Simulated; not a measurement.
# Se2Cr, HSE06: a self-consistent calculation at fixed positions

Program: an electronic-structure code (development build), plane waves with its own PAW datasets. The cell matches entry 4342498 of the Crystallography Open Database, at 1.033 times its volume per atom.

## Input

Lengths are in Å, energies in eV and positions fractional. Keys for the starting density, mixing and convergence are left out.

```yaml
crystal:
  lattice:
    - [3.11884906, 1.82228126, 0.0]
    - [3.11884906, -1.82228126, 0.0]
    - [1.0546921, 0.0, -11.5488749]
  atoms:
    - { symbol: Se, position: [0.3142, 0.3142, 0.124], spin: 0.0 }
    - { symbol: Se, position: [0.6858, 0.6858, 0.876], spin: 0.0 }
    - { symbol: Cr, position: [0.0, 0.0, 0.0], spin: 3.0 }
kpoints:
  mp_grid: { grid: [3, 3, 1], shift: [0, 0, 0] }
magnetization:
  spin_polarized: true
scf:
  occupations: { method: fermi_dirac }
hamiltonian:
  pseudopotentials: { kind: paw }
  xc: hse06
basis:
  ecutwfc: 420
```

## Result

The hybrid ran on the mesh above. Its free energy and density were then corrected to a 6×6×2 mesh, by adding the change that a PBE run showed between the two meshes.

- Free energy: -14319.2677 eV per cell, -4773.0892 eV per atom (its zero depends on the PAW datasets)
- Valence electrons: 46
- k-points at the start of the run: 4
- Spin: collinear
- Total spin moment of the cell: about 2.1 μB

Electrons near each atom are the smooth valence density's integral over a sphere (radii in Å: Se 1.40, Cr 1.40). The spheres may overlap, only waves up to 11 Å⁻¹ are summed, and the values aren't ionic charges. The spin moments are the program's own, from other spheres that don't overlap.

| Atom | Electrons | Spin moment, μB |
|---|---|---|
| Se 1 | 14.95 | -0.30 |
| Se 2 | 14.95 | -0.30 |
| Cr 3 | 13.29 | 3.00 |

Long-wave Fourier components of the smooth valence density, as the integral over the cell of the density times exp(-iG·r), in electrons:

| h k l | d, Å | Re | Im |
|---|---|---|---|
| 0 0 1 | 11.549 | 35.5 | 0.00 |
| 0 0 2 | 5.774 | 12.6 | 0.00 |
| 0 0 3 | 3.850 | -6.44 | 0.00 |
| 0 1 0 | 3.143 | 0.82 | 0.00 |
| 1 0 0 | 3.143 | 0.82 | 0.00 |
| 1 1 0 | 3.106 | -5.85 | 0.00 |
| 1 1 1 | 3.070 | 9.80 | 0.00 |
| 0 1 1 | 3.069 | -11.0 | 0.00 |
| 1 0 1 | 3.069 | -11.0 | 0.00 |
| 0 1 -1 | 2.998 | 17.3 | 0.00 |
| 1 0 -1 | 2.998 | 17.3 | 0.00 |
| 1 1 -1 | 2.933 | -12.2 | 0.00 |
| 0 0 4 | 2.887 | -11.9 | 0.00 |
| 1 1 2 | 2.845 | 23.9 | 0.00 |

This state isn't known to be the ground state. The atoms' spin moments are those before the correction to the finer mesh.
